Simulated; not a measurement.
# Zr4Cu2S8, r2SCAN: a self-consistent calculation at fixed positions

Program: an electronic-structure code (development build), plane waves with its own PAW datasets. The cell is strained, with displaced atoms. It was generated, and needn't be a real material.

## Input

Lengths are in Å, energies in eV and positions fractional. Keys for the starting density, mixing and convergence are left out.

```yaml
crystal:
  lattice:
    - [0.127274, 5.148435, 5.159352]
    - [5.092975, 0.049204, 5.237422]
    - [5.144334, 5.277864, -0.002155]
  atoms:
    - { symbol: Zr, position: [0.619611, 0.628334, 0.625815] }
    - { symbol: Zr, position: [0.123427, 0.622701, 0.62486] }
    - { symbol: Zr, position: [0.621418, 0.626397, 0.127645] }
    - { symbol: Zr, position: [0.629452, 0.124426, 0.626292] }
    - { symbol: Cu, position: [0.006398, 0.997834, 0.997764], spin: 1.0 }
    - { symbol: Cu, position: [0.252945, 0.250773, 0.24752], spin: 1.0 }
    - { symbol: S, position: [0.370244, 0.37987, 0.37653] }
    - { symbol: S, position: [0.376036, 0.876909, 0.877405] }
    - { symbol: S, position: [0.373437, 0.37571, 0.874206] }
    - { symbol: S, position: [0.879376, 0.366338, 0.874258] }
    - { symbol: S, position: [0.876709, 0.378873, 0.370379] }
    - { symbol: S, position: [0.878467, 0.880125, 0.864321] }
    - { symbol: S, position: [0.372833, 0.880724, 0.368699] }
    - { symbol: S, position: [0.874725, 0.876231, 0.370617] }
kpoints:
  mp_grid: { grid: [3, 3, 3], shift: [0.5, 0.0, 0.5] }
magnetization:
  spin_polarized: true
scf:
  occupations: { method: gaussian, width: 0.0382 }
hamiltonian:
  pseudopotentials: { kind: paw }
  xc: r2scan
basis:
  ecutwfc: 500
```

## Result

- Free energy: -37310.4018 eV per cell, -2665.0287 eV per atom (its zero depends on the PAW datasets)
- Energy extrapolated to zero smearing: -37310.4004 eV per cell
- Valence electrons: 134
- k-points at the start of the run: 14
- Spin: collinear, with every site's spin moment under 0.01 μB

Electrons near each atom are the smooth valence density's integral over a sphere (radii in Å: Zr 1.40, Cu 1.40, S 1.32). The spheres may overlap, only waves up to 11 Å⁻¹ are summed, and the values aren't ionic charges.

| Atom | Electrons |
|---|---|
| Zr 1 | 10.00 |
| Zr 2 | 10.07 |
| Zr 3 | 10.02 |
| Zr 4 | 10.05 |
| Cu 5 | 19.00 |
| Cu 6 | 18.96 |
| S 7 | 5.56 |
| S 8 | 5.63 |
| S 9 | 5.56 |
| S 10 | 5.56 |
| S 11 | 5.59 |
| S 12 | 5.56 |
| S 13 | 5.58 |
| S 14 | 5.54 |

Long-wave Fourier components of the smooth valence density, as its integral over the cell times exp(-iG·r), in electrons:

| h k l | d, Å | Re | Im |
|---|---|---|---|
| 0 0 1 | 6.012 | 4.25 | -3.80 |
| 1 1 1 | 6.011 | 3.85 | 3.74 |
| 0 1 0 | 5.931 | 4.30 | -3.90 |
| 1 0 0 | 5.813 | 3.96 | -5.23 |
| 1 1 0 | 5.199 | 0.27 | -0.03 |
| 1 0 1 | 5.186 | -0.48 | -0.38 |
| 0 1 1 | 5.052 | 0.68 | 0.27 |
| 0 1 -1 | 3.701 | 31.5 | -0.85 |
| 1 1 2 | 3.684 | 31.4 | -0.04 |
| 1 2 1 | 3.651 | 31.4 | 0.10 |
| 2 1 1 | 3.643 | 31.3 | -1.65 |
| 1 0 -1 | 3.596 | 31.1 | -1.79 |
| 1 -1 0 | 3.557 | 31.0 | 0.18 |
| 1 0 2 | 3.160 | 23.4 | 23.0 |

This state isn't known to be the ground state.
